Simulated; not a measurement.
# VLu, r2SCAN: a self-consistent calculation at fixed positions

Program: an electronic-structure code (development build), plane waves with its own PAW datasets. The cell is a known structure type with other elements put in, at an estimated volume. It was generated, and needn't be a real material.

## Input

Lengths are in Å, energies in eV and positions fractional. Keys for the starting density, mixing and convergence are left out.

```yaml
crystal:
  lattice:
    - [3.326968, 0.0, 0.0]
    - [0.0, 3.326968, 0.0]
    - [0.0, 0.0, 3.326968]
  atoms:
    - { symbol: V, position: [0.0, 0.0, 0.0] }
    - { symbol: Lu, position: [0.5, 0.5, 0.5] }
kpoints:
  mp_grid: { grid: [5, 5, 5], shift: [0.0, 0.0, 0.0] }
magnetization:
  spin_polarized: false
scf:
  occupations: { method: fermi_dirac }
  lower_state_search: "off"
hamiltonian:
  pseudopotentials: { kind: paw }
  xc: r2scan
basis:
  ecutwfc: 500
```

## Result

- Free energy: -17659.4418 eV per cell, -8829.7209 eV per atom (its zero depends on the PAW datasets)
- Energy extrapolated to zero smearing: -17659.3602 eV per cell
- Valence electrons: 38
- k-points at the start of the run: 10
- Spin: not polarised

Electrons near each atom are the smooth valence density's integral over a sphere (radii in Å: V 1.40, Lu 1.40). The spheres may overlap, only waves up to 11 Å⁻¹ are summed, and the values aren't ionic charges.

| Atom | Electrons |
|---|---|
| V 1 | 12.12 |
| Lu 2 | 23.22 |

Long-wave Fourier components of the smooth valence density, as its integral over the cell times exp(-iG·r), in electrons:

| h k l | d, Å | Re | Im |
|---|---|---|---|
| 0 0 1 | 3.327 | -9.30 | 0.00 |
| 0 1 0 | 3.327 | -9.30 | 0.00 |
| 1 0 0 | 3.327 | -9.30 | 0.00 |
| 0 1 1 | 2.353 | 21.3 | 0.00 |
| 0 1 -1 | 2.353 | 21.3 | 0.00 |
| 1 0 1 | 2.353 | 21.3 | 0.00 |
| 1 0 -1 | 2.353 | 21.3 | 0.00 |
| 1 1 0 | 2.353 | 21.3 | 0.00 |
| 1 -1 0 | 2.353 | 21.3 | 0.00 |
| 1 1 1 | 1.921 | -6.66 | 0.00 |
| 1 1 -1 | 1.921 | -6.66 | 0.00 |
| 1 -1 1 | 1.921 | -6.66 | 0.00 |
| 1 -1 -1 | 1.921 | -6.66 | 0.00 |
| 0 0 2 | 1.663 | 14.6 | 0.00 |

This state isn't known to be the ground state.
